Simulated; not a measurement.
# Os2O4, r2SCAN: a self-consistent calculation at fixed positions

Program: an electronic-structure code (development build), plane waves with its own PAW datasets. The cell is a slab in vacuum. It was generated, and needn't be a real material.

## Input

Lengths are in Å, energies in eV and positions fractional. Keys for the starting density, mixing and convergence are left out.

```yaml
crystal:
  lattice:
    - [4.709919, 0.0, 0.0]
    - [-0.032872, 3.142272, 0.0]
    - [0.0, 0.0, 15.076442]
  atoms:
    - { symbol: Os, position: [0.05198, 0.010806, 0.023861] }
    - { symbol: Os, position: [0.510473, 0.511419, 0.171527] }
    - { symbol: O, position: [0.320625, 0.923027, 0.119208] }
    - { symbol: O, position: [0.832991, 0.482245, 0.084225] }
    - { symbol: O, position: [0.695069, 0.008728, 0.226231] }
    - { symbol: O, position: [0.164969, 0.521698, 0.262278] }
kpoints:
  mp_grid: { grid: [4, 6, 1], shift: [0.5, 0.0, 0.0] }
magnetization:
  spin_polarized: false
scf:
  occupations: { method: fermi_dirac }
  lower_state_search: "off"
hamiltonian:
  pseudopotentials: { kind: paw }
  xc: r2scan
basis:
  ecutwfc: 500
```

## Result

- Free energy: -25056.4198 eV per cell, -4176.0700 eV per atom (its zero depends on the PAW datasets)
- Energy extrapolated to zero smearing: -25056.3206 eV per cell
- Valence electrons: 56
- k-points at the start of the run: 12
- Spin: not polarised

Electrons near each atom are the smooth valence density's integral over a sphere (radii in Å: Os 1.40, O 0.95). The spheres may overlap, only waves up to 11 Å⁻¹ are summed, and the values aren't ionic charges.

| Atom | Electrons |
|---|---|
| Os 1 | 14.67 |
| Os 2 | 15.41 |
| O 3 | 5.89 |
| O 4 | 5.66 |
| O 5 | 5.61 |
| O 6 | 5.30 |

Long-wave Fourier components of the smooth valence density, as its integral over the cell times exp(-iG·r), in electrons:

| h k l | d, Å | Re | Im |
|---|---|---|---|
| 0 0 1 | 15.076 | 32.5 | -34.9 |
| 0 0 2 | 7.538 | -2.14 | -27.6 |
| 0 0 3 | 5.026 | -5.54 | -3.88 |
| 1 0 0 | 4.710 | 0.92 | -3.02 |
| 1 0 1 | 4.495 | 5.42 | 5.99 |
| 1 0 -1 | 4.495 | 6.26 | -9.95 |
| 1 0 2 | 3.994 | 17.4 | 4.59 |
| 1 0 -2 | 3.994 | 15.5 | -9.28 |
| 0 0 4 | 3.769 | 6.10 | -0.04 |
| 1 0 3 | 3.437 | 20.4 | -8.81 |
| 1 0 -3 | 3.437 | 21.7 | 1.06 |
| 0 1 0 | 3.142 | -0.36 | 2.02 |
| 0 1 1 | 3.076 | 6.73 | 6.75 |
| 0 1 -1 | 3.076 | 2.73 | -5.28 |

This state isn't known to be the ground state.
